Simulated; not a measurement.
# Hf4AgSi4, a composed functional: a self-consistent calculation at fixed positions

Program: an electronic-structure code (development build), plane waves with its own PAW datasets. The cell is a known structure type with other elements put in, then strained and with its atoms displaced. It was generated, and needn't be a real material.

## Input

Lengths are in Å, energies in eV and positions fractional. Keys for the starting density, mixing and convergence are left out.

```yaml
crystal:
  lattice:
    - [0.01367, 3.913318, 0.025622]
    - [4.958777, -1.938988, -0.085118]
    - [-1.818412, 1.894141, -8.432768]
  atoms:
    - { symbol: Hf, position: [0.207631, 0.822861, 0.592457] }
    - { symbol: Hf, position: [0.902558, 0.189567, 0.38421] }
    - { symbol: Hf, position: [0.76288, 0.394983, 0.834357] }
    - { symbol: Hf, position: [0.2603, 0.643545, 0.136399] }
    - { symbol: Ag, position: [0.98795, 0.025106, 0.99425] }
    - { symbol: Si, position: [0.360494, 0.392658, 0.609105] }
    - { symbol: Si, position: [0.629489, 0.61948, 0.387005] }
    - { symbol: Si, position: [0.482816, 0.751031, 0.845551] }
    - { symbol: Si, position: [0.537423, 0.226827, 0.165257] }
kpoints:
  mp_grid: { grid: [3, 2, 1], shift: [0, 0, 0] }
magnetization:
  spin_polarized: false
scf:
  occupations: { method: fermi_dirac, width: 0.0229 }
hamiltonian:
  pseudopotentials: { kind: paw }
  xc:
    exchange: pbe
    correlation: pbe
    exx: { coeff: 0.414, omega: 0.322 }
basis:
  ecutwfc: 420
```

## Result

The hybrid ran on the mesh above. Its free energy and density were then corrected to a 5×4×2 mesh, by adding the change that a PBE run showed between the two meshes.

- Free energy: -73034.3729 eV per cell, -8114.9303 eV per atom (its zero depends on the PAW datasets)
- Valence electrons: 139
- k-points at the start of the run: 4
- Spin: not polarised

Electrons near each atom are the smooth valence density's integral over a sphere (radii in Å: Hf 1.40, Ag 1.40, Si 1.40). The spheres may overlap, only waves up to 11 Å⁻¹ are summed, and the values aren't ionic charges.

| Atom | Electrons |
|---|---|
| Hf 1 | 23.95 |
| Hf 2 | 23.92 |
| Hf 3 | 23.95 |
| Hf 4 | 23.83 |
| Ag 5 | 18.42 |
| Si 6 | 3.74 |
| Si 7 | 3.72 |
| Si 8 | 3.77 |
| Si 9 | 3.64 |

Long-wave Fourier components of the smooth valence density, as its integral over the cell times exp(-iG·r), in electrons:

| h k l | d, Å | Re | Im |
|---|---|---|---|
| 0 0 1 | 8.471 | 6.02 | 0.25 |
| 0 1 0 | 4.869 | -0.61 | 0.72 |
| 0 1 -1 | 4.634 | -11.0 | 5.23 |
| 0 0 2 | 4.235 | 11.7 | 0.42 |
| 0 1 1 | 3.902 | -13.6 | -3.45 |
| 1 0 0 | 3.619 | 29.9 | -6.36 |
| 1 -1 1 | 3.590 | 48.8 | -3.42 |
| 0 1 -2 | 3.562 | -27.1 | 7.68 |
| 1 -1 0 | 3.502 | -29.6 | 8.23 |
| 1 0 1 | 3.494 | -13.3 | 0.82 |
| 1 0 -1 | 3.184 | 9.21 | 9.82 |
| 1 -1 2 | 3.139 | 8.57 | 17.3 |
| 1 -1 -1 | 2.970 | -25.0 | 5.09 |
| 1 0 2 | 2.944 | -41.9 | 2.30 |

This state isn't known to be the ground state.
